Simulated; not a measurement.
# Sn5Zr2In, a composed functional: a self-consistent calculation at fixed positions

Program: an electronic-structure code (development build), plane waves with its own PAW datasets. The cell is a crystal's, with a point defect. It was generated, and needn't be a real material.

## Input

Lengths are in Å, energies in eV and positions fractional. Keys for the starting density, mixing and convergence are left out.

```yaml
crystal:
  lattice:
    - [-0.046041, 4.527854, 0.04617]
    - [4.473641, -0.046041, 0.002871]
    - [2.207595, 2.141129, -9.741377]
  atoms:
    - { symbol: Sn, position: [0.722961, 0.241081, 0.482591] }
    - { symbol: Sn, position: [0.252683, 0.786817, 0.49606] }
    - { symbol: Zr, position: [0.138043, 0.131377, 0.775546] }
    - { symbol: Zr, position: [0.920455, 0.917345, 0.205815] }
    - { symbol: Sn, position: [0.483674, 0.971079, 0.012297] }
    - { symbol: Sn, position: [0.997954, 0.495872, 0.025085] }
    - { symbol: In, position: [0.34269, 0.305821, 0.289432] }
    - { symbol: Sn, position: [0.666898, 0.634472, 0.729646] }
kpoints:
  mp_grid: { grid: [4, 4, 2], shift: [0.0, 0.0, 0.0] }
magnetization:
  spin_polarized: false
scf:
  occupations: { method: methfessel_paxton, width: 0.2026 }
  lower_state_search: "off"
hamiltonian:
  pseudopotentials: { kind: paw }
  xc: { exchange: r2scan, correlation: pbe }
basis:
  ecutwfc: 500
```

## Result

- Free energy: -44190.8652 eV per cell, -5523.8581 eV per atom (its zero depends on the PAW datasets)
- Energy extrapolated to zero smearing: -44190.8658 eV per cell
- Valence electrons: 107
- k-points at the start of the run: 20
- Spin: not polarised

Electrons near each atom are the smooth valence density's integral over a sphere (radii in Å: Sn 1.40, Zr 1.40, In 1.40). The spheres may overlap, only waves up to 11 Å⁻¹ are summed, and the values aren't ionic charges.

| Atom | Electrons |
|---|---|
| Sn 1 | 12.26 |
| Sn 2 | 12.27 |
| Zr 3 | 9.77 |
| Zr 4 | 10.01 |
| Sn 5 | 12.30 |
| Sn 6 | 12.34 |
| In 7 | 11.57 |
| Sn 8 | 12.20 |

Long-wave Fourier components of the smooth valence density, as its integral over the cell times exp(-iG·r), in electrons:

| h k l | d, Å | Re | Im |
|---|---|---|---|
| 0 0 1 | 9.764 | 0.04 | -3.37 |
| 0 0 2 | 4.882 | 7.70 | -2.04 |
| 1 0 0 | 4.429 | 0.09 | -2.51 |
| 1 0 1 | 4.390 | 0.57 | -2.22 |
| 0 1 0 | 4.362 | 5.22 | -1.94 |
| 0 1 1 | 4.359 | -6.07 | -1.14 |
| 1 0 -1 | 3.752 | 12.1 | 2.37 |
| 0 1 -1 | 3.689 | 8.60 | 6.91 |
| 0 1 2 | 3.684 | 12.9 | 3.92 |
| 1 0 2 | 3.681 | 4.61 | -5.32 |
| 0 0 3 | 3.255 | 0.11 | -13.0 |
| 1 -1 0 | 3.215 | -5.55 | -6.00 |
| 1 1 1 | 3.150 | -5.79 | -3.74 |
| 1 -1 -1 | 3.066 | -0.43 | 0.13 |

This state isn't known to be the ground state.
